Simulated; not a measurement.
# CdSm, PBE: a self-consistent calculation at fixed positions

Program: an electronic-structure code (development build), plane waves with its own PAW datasets. The cell is a known structure type with other elements put in, then strained and with its atoms displaced. It was generated, and needn't be a real material.

## Input

Lengths are in Å, energies in eV and positions fractional. Keys for the starting density, mixing and convergence are left out.

```yaml
crystal:
  lattice:
    - [3.86352, 0.000432, 0.019459]
    - [0.000432, 3.773048, -0.003068]
    - [0.019459, -0.003068, 3.805287]
  atoms:
    - { symbol: Cd, position: [0.942935, 0.976264, 0.965829], spin: 0.0 }
    - { symbol: Sm, position: [0.501985, 0.479836, 0.561295], spin: 5.0 }
kpoints:
  mp_grid: { grid: [5, 5, 5], shift: [0.0, 0.0, 0.0] }
magnetization:
  spin_polarized: true
scf:
  occupations: { method: cold, width: 0.034 }
hamiltonian:
  pseudopotentials: { kind: paw }
  xc: pbe
basis:
  ecutwfc: 420
```

## Result

- Free energy: -16499.3413 eV per cell, -8249.6706 eV per atom (its zero depends on the PAW datasets)
- Energy extrapolated to zero smearing: -16499.3414 eV per cell
- Valence electrons: 36
- k-points at the start of the run: 63
- Spin: collinear
- Total spin moment of the cell: about 5.9 μB

Electrons near each atom are the smooth valence density's integral over a sphere (radii in Å: Cd 1.40, Sm 1.40). The spheres may overlap, only waves up to 11 Å⁻¹ are summed, and the values aren't ionic charges. The spin moments are the program's own, from other spheres that don't overlap.

| Atom | Electrons | Spin moment, μB |
|---|---|---|
| Cd 1 | 18.84 | 0.01 |
| Sm 2 | 13.77 | 5.64 |

Long-wave Fourier components of the smooth valence density, as its integral over the cell times exp(-iG·r), in electrons:

| h k l | d, Å | Re | Im |
|---|---|---|---|
| 1 0 0 | 3.863 | 3.87 | 5.61 |
| 0 0 1 | 3.805 | 5.29 | 7.30 |
| 0 1 0 | 3.773 | 4.78 | 0.96 |
| 1 0 1 | 2.725 | 17.8 | 3.73 |
| 1 1 0 | 2.700 | 18.6 | 6.93 |
| 1 -1 0 | 2.699 | 19.9 | 1.50 |
| 1 0 -1 | 2.697 | 19.6 | 4.63 |
| 0 1 -1 | 2.681 | 19.1 | 3.00 |
| 0 1 1 | 2.677 | 19.0 | 2.41 |
| 1 -1 1 | 2.210 | 3.99 | 7.33 |
| 1 1 1 | 2.208 | 1.73 | 8.44 |
| 1 1 -1 | 2.196 | 4.39 | 0.01 |
| 1 -1 -1 | 2.193 | 4.26 | -1.55 |
| 2 0 0 | 1.932 | 11.5 | 5.67 |

This state isn't known to be the ground state. An open f shell has many self-consistent states, and a run often ends in a higher one.
